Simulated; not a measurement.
# Ti2As2, PBE +U: a self-consistent calculation at fixed positions

Program: an electronic-structure code (development build), plane waves with its own PAW datasets. The cell is a known structure type with other elements put in, at an estimated volume. It was generated, and needn't be a real material.

## Input

Lengths are in Å, energies in eV and positions fractional. Keys for the starting density, mixing and convergence are left out.

```yaml
crystal:
  lattice:
    - [2.87237295, 2.87237295, 0.0]
    - [-2.87237295, 2.87237295, 0.0]
    - [0.0, 0.0, 5.74474591]
  symmetry: { detect: false, time_reversal: true }
  atoms:
    - { symbol: Ti, position: [0.0, 0.0, 0.0], spin: 1.0 }
    - { symbol: Ti, position: [0.5, 0.5, 0.5], spin: 1.0 }
    - { symbol: As, position: [0.5, 0.0, 0.25] }
    - { symbol: As, position: [0.0, 0.5, 0.75] }
kpoints:
  mp_grid: { grid: [5, 5, 3], shift: [0.5, 0.5, 0.5] }
magnetization:
  spin_polarized: true
scf:
  occupations: { method: fermi_dirac }
hamiltonian:
  pseudopotentials: { kind: paw }
  xc: pbe
  hubbard:
    projectors: all-electron-ortho-atomic
    sites: [{ species: Ti, l: d, u_eff: 3.3 }]
basis:
  ecutwfc: 420
```

## Result

- Free energy: -14707.2255 eV per cell, -3676.8064 eV per atom (its zero depends on the PAW datasets)
- Energy extrapolated to zero smearing: -14707.2066 eV per cell
- Valence electrons: 54
- k-points at the start of the run: 38
- Spin: collinear
- Total spin moment of the cell: about 2.0 μB

Electrons near each atom are the smooth valence density's integral over a sphere (radii in Å: Ti 1.40, As 1.40). The spheres may overlap, only waves up to 11 Å⁻¹ are summed, and the values aren't ionic charges. The spin moments are the program's own, from other spheres that don't overlap.

| Atom | Electrons | Spin moment, μB |
|---|---|---|
| Ti 1 | 10.84 | 0.97 |
| Ti 2 | 10.82 | 0.88 |
| As 3 | 14.44 | -0.13 |
| As 4 | 14.44 | -0.13 |

Long-wave Fourier components of the smooth valence density, as its integral over the cell times exp(-iG·r), in electrons:

| h k l | d, Å | Re | Im |
|---|---|---|---|
| 0 0 1 | 5.745 | 0.03 | 0.00 |
| 0 1 1 | 3.317 | 15.5 | -21.6 |
| 0 1 -1 | 3.317 | 15.5 | 21.6 |
| 1 0 1 | 3.317 | 15.5 | 21.6 |
| 1 0 -1 | 3.317 | 15.5 | -21.6 |
| 0 0 2 | 2.872 | -5.58 | 0.00 |
| 1 1 0 | 2.872 | -5.69 | 0.00 |
| 1 -1 0 | 2.872 | -5.70 | 0.00 |
| 0 1 2 | 2.345 | 0.07 | -0.02 |
| 0 1 -2 | 2.345 | 0.07 | 0.02 |
| 1 0 2 | 2.345 | 0.07 | 0.02 |
| 1 0 -2 | 2.345 | 0.07 | -0.02 |
| 1 1 2 | 2.031 | 24.5 | 0.00 |
| 1 1 -2 | 2.031 | 24.5 | 0.00 |

This state isn't known to be the ground state.
